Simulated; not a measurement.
# ZrN, r2SCAN: a self-consistent calculation at fixed positions

Program: an electronic-structure code (development build), plane waves with its own PAW datasets. The cell matches entry 4303945 of the Crystallography Open Database, at 1.005 times its volume per atom.

## Input

Lengths are in Å, energies in eV and positions fractional. Keys for the starting density, mixing and convergence are left out.

```yaml
crystal:
  lattice:
    - [0.0, 2.28781708, 2.28781708]
    - [2.28781708, 0.0, 2.28781708]
    - [2.28781708, 2.28781708, 0.0]
  atoms:
    - { symbol: Zr, position: [0.0, 0.0, 0.0] }
    - { symbol: "N", position: [0.5, 0.5, 0.5] }
kpoints:
  mp_grid: { grid: [7, 7, 7], shift: [0.0, 0.0, 0.0] }
magnetization:
  spin_polarized: false
scf:
  occupations: { method: fermi_dirac, width: 0.0423 }
  lower_state_search: "off"
hamiltonian:
  pseudopotentials: { kind: paw }
  xc: r2scan
basis:
  ecutwfc: 500
```

## Result

- Free energy: -4583.7055 eV per cell, -2291.8527 eV per atom (its zero depends on the PAW datasets)
- Energy extrapolated to zero smearing: -4583.7035 eV per cell
- Valence electrons: 17
- k-points at the start of the run: 20
- Spin: not polarised

Electrons near each atom are the smooth valence density's integral over a sphere (radii in Å: Zr 1.40, N 1.02). The spheres may overlap, only waves up to 11 Å⁻¹ are summed, and the values aren't ionic charges.

| Atom | Electrons |
|---|---|
| Zr 1 | 10.34 |
| N 2 | 5.03 |

Long-wave Fourier components of the smooth valence density, as its integral over the cell times exp(-iG·r), in electrons:

| h k l | d, Å | Re | Im |
|---|---|---|---|
| 0 0 1 | 2.642 | 1.95 | 0.00 |
| 0 1 0 | 2.642 | 1.95 | 0.00 |
| 1 0 0 | 2.642 | 1.95 | 0.00 |
| 1 1 1 | 2.642 | 1.95 | 0.00 |
| 0 1 1 | 2.288 | 6.66 | 0.00 |
| 1 0 1 | 2.288 | 6.66 | 0.00 |
| 1 1 0 | 2.288 | 6.66 | 0.00 |
| 0 1 -1 | 1.618 | 3.10 | 0.00 |
| 1 0 -1 | 1.618 | 3.10 | 0.00 |
| 1 1 2 | 1.618 | 3.10 | 0.00 |
| 1 2 1 | 1.618 | 3.10 | 0.00 |
| 1 -1 0 | 1.618 | 3.10 | 0.00 |
| 2 1 1 | 1.618 | 3.10 | 0.00 |
| 0 1 2 | 1.380 | 0.23 | 0.00 |

This state isn't known to be the ground state.
